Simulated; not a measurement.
# Be2O2, PBE: a self-consistent calculation at fixed positions

Program: an electronic-structure code (development build), plane waves with its own PAW datasets. The cell matches entry 9014267 of the Crystallography Open Database, at 0.996 times its volume per atom.

## Input

Lengths are in Å, energies in eV and positions fractional. Keys for the starting density, mixing and convergence are left out.

```yaml
crystal:
  lattice:
    - [2.67355, 0.0, 0.0]
    - [-1.336775, 2.315362, 0.0]
    - [0.0, 0.0, 4.338827]
  atoms:
    - { symbol: Be, position: [0.33333, 0.66667, 0.0] }
    - { symbol: Be, position: [0.66666, 0.33333, 0.5] }
    - { symbol: O, position: [0.33333, 0.66667, 0.3781] }
    - { symbol: O, position: [0.66666, 0.33333, 0.8781] }
kpoints:
  mp_grid: { grid: [8, 8, 4], shift: [0.0, 0.0, 0.0] }
magnetization:
  spin_polarized: false
scf:
  occupations: { method: fermi_dirac }
  lower_state_search: "off"
hamiltonian:
  pseudopotentials: { kind: paw }
  xc: pbe
basis:
  ecutwfc: 420
```

## Result

- Free energy: -1326.3726 eV per cell, -331.5931 eV per atom (its zero depends on the PAW datasets)
- Energy extrapolated to zero smearing: -1326.3726 eV per cell
- Valence electrons: 16
- k-points at the start of the run: 30
- Spin: not polarised

Electrons near each atom are the smooth valence density's integral over a sphere (radii in Å: Be 1.31, O 0.95). The spheres may overlap, only waves up to 11 Å⁻¹ are summed, and the values aren't ionic charges.

| Atom | Electrons |
|---|---|
| Be 1 | 4.63 |
| Be 2 | 4.63 |
| O 3 | 5.96 |
| O 4 | 5.96 |

Long-wave Fourier components of the smooth valence density, as its integral over the cell times exp(-iG·r), in electrons:

| h k l | d, Å | Re | Im |
|---|---|---|---|
| 0 1 0 | 2.315 | -3.96 | 0.00 |
| 1 0 0 | 2.315 | -3.96 | 0.00 |
| 1 -1 0 | 2.315 | -3.96 | 0.00 |
| 0 0 2 | 2.169 | 0.63 | 6.90 |
| 0 1 1 | 2.043 | 3.83 | -3.76 |
| 0 1 -1 | 2.043 | -3.83 | -3.76 |
| 1 0 1 | 2.043 | -3.83 | 3.76 |
| 1 0 -1 | 2.043 | 3.83 | 3.76 |
| 1 -1 1 | 2.043 | 3.83 | -3.76 |
| 1 -1 -1 | 2.043 | -3.83 | -3.76 |
| 0 1 2 | 1.583 | -0.08 | -2.04 |
| 0 1 -2 | 1.583 | -0.08 | 2.04 |
| 1 0 2 | 1.583 | -0.08 | -2.04 |
| 1 0 -2 | 1.583 | -0.08 | 2.04 |

This state isn't known to be the ground state.
